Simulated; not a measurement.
# Cu2Cl4Ca4O4, r2SCAN: a self-consistent calculation at fixed positions

Program: an electronic-structure code (development build), plane waves with its own PAW datasets. The cell is disordered. It was generated, and needn't be a real material.

## Input

Lengths are in Å, energies in eV and positions fractional. Keys for the starting density, mixing and convergence are left out.

```yaml
crystal:
  lattice:
    - [5.80864, -0.916065, -1.16025]
    - [-0.157194, 5.739595, 0.476526]
    - [1.291817, -0.549303, 6.545407]
  atoms:
    - { symbol: Cu, position: [0.084977, 0.458865, 0.700072] }
    - { symbol: Cu, position: [0.431199, 0.671148, 0.48131] }
    - { symbol: Cl, position: [0.424577, 0.808466, 0.849571] }
    - { symbol: Cl, position: [0.470029, 0.044765, 0.301683] }
    - { symbol: Cl, position: [0.038956, 0.609825, 0.372693] }
    - { symbol: Cl, position: [0.761634, 0.651907, 0.669795] }
    - { symbol: Ca, position: [0.307979, 0.399874, 0.120036] }
    - { symbol: Ca, position: [0.991601, 0.763489, 0.009537] }
    - { symbol: Ca, position: [0.741346, 0.198088, 0.979819] }
    - { symbol: Ca, position: [0.148838, 0.001597, 0.596303] }
    - { symbol: O, position: [0.912964, 0.269695, 0.424446] }
    - { symbol: O, position: [0.592948, 0.778978, 0.107031] }
    - { symbol: O, position: [0.725405, 0.470604, 0.269363] }
    - { symbol: O, position: [0.014136, 0.075473, 0.257925] }
kpoints:
  mp_grid: { grid: [3, 3, 3], shift: [0.0, 0.5, 0.5] }
magnetization:
  spin_polarized: false
scf:
  occupations: { method: fermi_dirac }
  lower_state_search: "off"
hamiltonian:
  pseudopotentials: { kind: paw }
  xc: r2scan
basis:
  ecutwfc: 500
```

## Result

- Free energy: -27154.9265 eV per cell, -1939.6376 eV per atom (its zero depends on the PAW datasets)
- Energy extrapolated to zero smearing: -27154.8390 eV per cell
- Valence electrons: 130
- k-points at the start of the run: 14
- Spin: not polarised

Electrons near each atom are the smooth valence density's integral over a sphere (radii in Å: Cu 1.40, Cl 1.28, Ca 1.40, O 0.95). The spheres may overlap, only waves up to 11 Å⁻¹ are summed, and the values aren't ionic charges.

| Atom | Electrons |
|---|---|
| Cu 1 | 18.59 |
| Cu 2 | 18.41 |
| Cl 3 | 6.39 |
| Cl 4 | 6.35 |
| Cl 5 | 6.53 |
| Cl 6 | 6.39 |
| Ca 7 | 8.49 |
| Ca 8 | 8.57 |
| Ca 9 | 8.46 |
| Ca 10 | 8.54 |
| O 11 | 5.43 |
| O 12 | 5.55 |
| O 13 | 5.49 |
| O 14 | 5.51 |

Long-wave Fourier components of the smooth valence density, as the integral over the cell of the density times exp(-iG·r), in electrons:

| h k l | d, Å | Re | Im |
|---|---|---|---|
| 0 0 1 | 6.694 | -14.3 | -3.10 |
| 1 0 0 | 5.879 | 8.82 | -10.3 |
| 0 1 0 | 5.651 | -20.6 | 15.0 |
| 1 -1 0 | 4.539 | -11.6 | 22.9 |
| 1 0 1 | 4.438 | 8.49 | 27.1 |
| 1 0 -1 | 4.397 | -8.71 | 0.11 |
| 0 1 -1 | 4.327 | 15.3 | 1.21 |
| 0 1 1 | 4.309 | 5.90 | -16.7 |
| 1 -1 1 | 3.776 | -3.64 | -21.5 |
| 1 -1 -1 | 3.739 | 8.35 | -0.54 |
| 1 1 0 | 3.728 | -0.29 | -13.5 |
| 0 0 2 | 3.347 | 4.42 | -8.82 |
| 1 1 1 | 3.261 | -7.44 | 8.71 |
| 1 1 -1 | 3.252 | -4.72 | 35.2 |

This state isn't known to be the ground state.
